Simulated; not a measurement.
# Hg14Se14, r2SCAN: a self-consistent calculation at fixed positions

Program: an electronic-structure code (development build), plane waves with its own PAW datasets. The cell is a slab in vacuum. It was generated, and needn't be a real material.

## Input

Lengths are in Å, energies in eV and positions fractional. Keys for the starting density, mixing and convergence are left out.

```yaml
crystal:
  lattice:
    - [4.362672, 0.0, 0.0]
    - [0.074464, -4.404016, 0.0]
    - [0.0, 0.0, 59.15102295]
  atoms:
    - { symbol: Hg, position: [0.611331, 0.35175, 0.17098394] }
    - { symbol: Hg, position: [0.124675, 0.871176, 0.22312481] }
    - { symbol: Hg, position: [0.62113, 0.356986, 0.27835999] }
    - { symbol: Hg, position: [0.133628, 0.846666, 0.33199688] }
    - { symbol: Hg, position: [0.660975, 0.315125, 0.38307379] }
    - { symbol: Hg, position: [0.189251, 0.843041, 0.43308677] }
    - { symbol: Hg, position: [0.670509, 0.381359, 0.48672939] }
    - { symbol: Hg, position: [0.239254, 0.821866, 0.54094078] }
    - { symbol: Hg, position: [0.699586, 0.339016, 0.59938501] }
    - { symbol: Hg, position: [0.259123, 0.867756, 0.64836558] }
    - { symbol: Hg, position: [0.675317, 0.402195, 0.6969896] }
    - { symbol: Hg, position: [0.235341, 0.868187, 0.75161013] }
    - { symbol: Hg, position: [0.747658, 0.33994, 0.80486942] }
    - { symbol: Hg, position: [0.227284, 0.829001, 0.85630003] }
    - { symbol: Se, position: [0.107917, 0.479141, 0.14369997] }
    - { symbol: Se, position: [0.658558, 0.904821, 0.19410487] }
    - { symbol: Se, position: [0.145986, 0.388369, 0.24437212] }
    - { symbol: Se, position: [0.665916, 0.913466, 0.30563728] }
    - { symbol: Se, position: [0.146815, 0.368586, 0.35177972] }
    - { symbol: Se, position: [0.712358, 0.820339, 0.40707608] }
    - { symbol: Se, position: [0.183636, 0.35178, 0.46485881] }
    - { symbol: Se, position: [0.675805, 0.835743, 0.51695474] }
    - { symbol: Se, position: [0.131915, 0.406934, 0.56162888] }
    - { symbol: Se, position: [0.776237, 0.861813, 0.62552092] }
    - { symbol: Se, position: [0.229779, 0.375818, 0.6735341] }
    - { symbol: Se, position: [0.75732, 0.864807, 0.72622653] }
    - { symbol: Se, position: [0.225778, 0.385195, 0.77719925] }
    - { symbol: Se, position: [0.760506, 0.851816, 0.82896061] }
kpoints:
  mp_grid: { grid: [4, 4, 1], shift: [0.5, 0.5, 0.0] }
magnetization:
  spin_polarized: false
scf:
  occupations: { method: methfessel_paxton, width: 0.0628 }
  lower_state_search: "off"
hamiltonian:
  pseudopotentials: { kind: paw }
  xc: r2scan
efield:
  axis: 3
  dipole_correction: true
basis:
  ecutwfc: 500
```

## Result

- Free energy: -270283.9116 eV per cell, -9652.9968 eV per atom (its zero depends on the PAW datasets)
- Energy extrapolated to zero smearing: -270283.9101 eV per cell
- Valence electrons: 504
- k-points at the start of the run: 8
- Spin: not polarised

Electrons near each atom are the smooth valence density's integral over a sphere (radii in Å: Hg 1.40, Se 1.40). The spheres may overlap, only waves up to 11 Å⁻¹ are summed, and the values aren't ionic charges.

| Atom | Electrons |
|---|---|
| Hg 1 | 18.59 |
| Hg 2 | 18.62 |
| Hg 3 | 18.46 |
| Hg 4 | 18.70 |
| Hg 5 | 18.52 |
| Hg 6 | 18.48 |
| Hg 7 | 18.61 |
| Hg 8 | 18.81 |
| Hg 9 | 18.44 |
| Hg 10 | 18.64 |
| Hg 11 | 18.60 |
| Hg 12 | 18.57 |
| Hg 13 | 18.57 |
| Hg 14 | 18.49 |
| Se 15 | 14.69 |
| Se 16 | 15.06 |
| Se 17 | 15.01 |
| Se 18 | 15.02 |
| Se 19 | 15.09 |
| Se 20 | 15.04 |
| Se 21 | 15.02 |
| Se 22 | 15.10 |
| Se 23 | 15.12 |
| Se 24 | 15.07 |
| Se 25 | 15.15 |
| Se 26 | 14.99 |
| Se 27 | 15.01 |
| Se 28 | 15.02 |

Long-wave Fourier components of the smooth valence density, as its integral over the cell times exp(-iG·r), in electrons:

| h k l | d, Å | Re | Im |
|---|---|---|---|
| 0 0 1 | 59.151 | -157 | 3.82 |
| 0 0 2 | 29.576 | -110 | 1.59 |
| 0 0 3 | 19.717 | -43.4 | -2.91 |
| 0 0 4 | 14.788 | 4.03 | 3.73 |
| 0 0 5 | 11.830 | 33.4 | 0.10 |
| 0 0 6 | 9.858 | 50.1 | -6.75 |
| 0 0 7 | 8.450 | 1.56 | 2.05 |
| 0 0 8 | 7.394 | -8.97 | -5.31 |
| 0 0 9 | 6.572 | -11.8 | 15.2 |
| 0 0 10 | 5.915 | -26.5 | -10.4 |
| 0 0 11 | 5.377 | -5.34 | 1.93 |
| 0 0 12 | 4.929 | 5.60 | 8.93 |
| 0 0 13 | 4.550 | 27.9 | -15.3 |
| 0 1 0 | 4.404 | -13.0 | 15.1 |

This state isn't known to be the ground state.
